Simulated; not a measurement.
# ReEuCl3, r2SCAN: a self-consistent calculation at fixed positions

Program: an electronic-structure code (development build), plane waves with its own PAW datasets. The cell is a known structure type with other elements put in, at an estimated volume. It was generated, and needn't be a real material.

## Input

Lengths are in Å, energies in eV and positions fractional. Keys for the starting density, mixing and convergence are left out.

```yaml
crystal:
  lattice:
    - [5.234649, 0.0, 0.0]
    - [0.0, 5.234649, 0.0]
    - [0.0, 0.0, 5.263689]
  atoms:
    - { symbol: Re, position: [0.0, 0.0, 0.0] }
    - { symbol: Eu, position: [0.5, 0.5, 0.512] }
    - { symbol: Cl, position: [0.5, 0.5, 0.974] }
    - { symbol: Cl, position: [0.0, 0.5, 0.5] }
    - { symbol: Cl, position: [0.5, 0.0, 0.5] }
kpoints:
  mp_grid: { grid: [4, 4, 4], shift: [0.0, 0.0, 0.0] }
magnetization:
  spin_polarized: false
scf:
  occupations: { method: fermi_dirac, width: 0.0426 }
hamiltonian:
  pseudopotentials: { kind: paw }
  xc: r2scan
basis:
  ecutwfc: 500
```

## Result

- Free energy: -22902.8226 eV per cell, -4580.5645 eV per atom (its zero depends on the PAW datasets)
- Energy extrapolated to zero smearing: -22902.7864 eV per cell
- Valence electrons: 53
- k-points at the start of the run: 36 (the crystal's symmetry wasn't imposed)
- Spin: not polarised

Electrons near each atom are the smooth valence density's integral over a sphere (radii in Å: Re 1.40, Eu 1.40, Cl 1.28). The spheres may overlap, only waves up to 11 Å⁻¹ are summed, and the values aren't ionic charges.

| Atom | Electrons |
|---|---|
| Re 1 | 12.93 |
| Eu 2 | 14.81 |
| Cl 3 | 6.30 |
| Cl 4 | 6.28 |
| Cl 5 | 6.28 |

Long-wave Fourier components of the smooth valence density, as its integral over the cell times exp(-iG·r), in electrons:

| h k l | d, Å | Re | Im |
|---|---|---|---|
| 0 0 1 | 5.264 | -7.08 | 1.97 |
| 0 1 0 | 5.235 | -7.02 | 0.00 |
| 1 0 0 | 5.235 | -7.02 | 0.00 |
| 0 1 1 | 3.712 | 16.6 | -1.62 |
| 0 1 -1 | 3.712 | 16.6 | 1.63 |
| 1 0 1 | 3.712 | 16.6 | -1.62 |
| 1 0 -1 | 3.712 | 16.6 | 1.62 |
| 1 1 0 | 3.701 | 16.5 | 0.00 |
| 1 -1 0 | 3.701 | 16.6 | 0.00 |
| 1 1 1 | 3.028 | 9.14 | 1.34 |
| 1 1 -1 | 3.028 | 9.27 | -1.35 |
| 1 -1 1 | 3.028 | 9.15 | 1.35 |
| 1 -1 -1 | 3.028 | 9.14 | -1.35 |
| 0 0 2 | 2.632 | 24.0 | -0.31 |

This state isn't known to be the ground state.
